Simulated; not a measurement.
# Ba2CaOsO6, PBE: a self-consistent calculation at fixed positions

Program: an electronic-structure code (development build), plane waves with its own PAW datasets. The cell matches entry 1529019 of the Crystallography Open Database, at 1.014 times its volume per atom.

## Input

Lengths are in Å, energies in eV and positions fractional. Keys for the starting density, mixing and convergence are left out.

```yaml
crystal:
  lattice:
    - [0.0, 4.198798, 4.198798]
    - [4.198798, 0.0, 4.198798]
    - [4.198798, 4.198798, 0.0]
  atoms:
    - { symbol: Ba, position: [0.25, 0.25, 0.25] }
    - { symbol: Ba, position: [0.75, 0.75, 0.75] }
    - { symbol: Ca, position: [0.5, 0.5, 0.5] }
    - { symbol: Os, position: [0.0, 0.0, 0.0] }
    - { symbol: O, position: [0.767, 0.233, 0.233] }
    - { symbol: O, position: [0.233, 0.767, 0.233] }
    - { symbol: O, position: [0.233, 0.767, 0.767] }
    - { symbol: O, position: [0.767, 0.233, 0.767] }
    - { symbol: O, position: [0.233, 0.233, 0.767] }
    - { symbol: O, position: [0.767, 0.767, 0.233] }
kpoints:
  mp_grid: { grid: [4, 4, 4], shift: [0.0, 0.0, 0.0] }
magnetization:
  spin_polarized: false
scf:
  occupations: { method: fermi_dirac, width: 0.0213 }
  lower_state_search: "off"
hamiltonian:
  pseudopotentials: { kind: paw }
  xc: pbe
total_charge: 2
basis:
  ecutwfc: 420
```

## Result

- Free energy: -28533.3925 eV per cell, -2853.3392 eV per atom (its zero depends on the PAW datasets)
- Energy extrapolated to zero smearing: -28533.3925 eV per cell
- Valence electrons: 80
- k-points at the start of the run: 8
- Spin: not polarised

Electrons near each atom are the smooth valence density's integral over a sphere (radii in Å: Ba 1.40, Ca 1.40, Os 1.40, O 0.95). The spheres may overlap, only waves up to 11 Å⁻¹ are summed, and the values aren't ionic charges.

| Atom | Electrons |
|---|---|
| Ba 1 | 7.26 |
| Ba 2 | 7.26 |
| Ca 3 | 8.76 |
| Os 4 | 15.23 |
| O 5 | 5.59 |
| O 6 | 5.59 |
| O 7 | 5.59 |
| O 8 | 5.59 |
| O 9 | 5.59 |
| O 10 | 5.59 |

Long-wave Fourier components of the smooth valence density, as its integral over the cell times exp(-iG·r), in electrons:

| h k l | d, Å | Re | Im |
|---|---|---|---|
| 0 0 1 | 4.848 | 8.01 | 0.00 |
| 0 1 0 | 4.848 | 8.01 | 0.00 |
| 1 0 0 | 4.848 | 8.01 | 0.00 |
| 1 1 1 | 4.848 | 8.01 | 0.00 |
| 0 1 1 | 4.199 | 18.1 | 0.00 |
| 1 0 1 | 4.199 | 18.1 | 0.00 |
| 1 1 0 | 4.199 | 18.1 | 0.00 |
| 1 2 1 | 2.969 | 12.5 | 0.00 |
| 2 1 1 | 2.969 | 12.5 | 0.00 |
| 0 1 -1 | 2.969 | 12.5 | 0.00 |
| 1 0 -1 | 2.969 | 12.5 | 0.00 |
| 1 1 2 | 2.969 | 12.5 | 0.00 |
| 1 -1 0 | 2.969 | 12.5 | 0.00 |
| 0 1 2 | 2.532 | 1.50 | 0.00 |

This state isn't known to be the ground state.
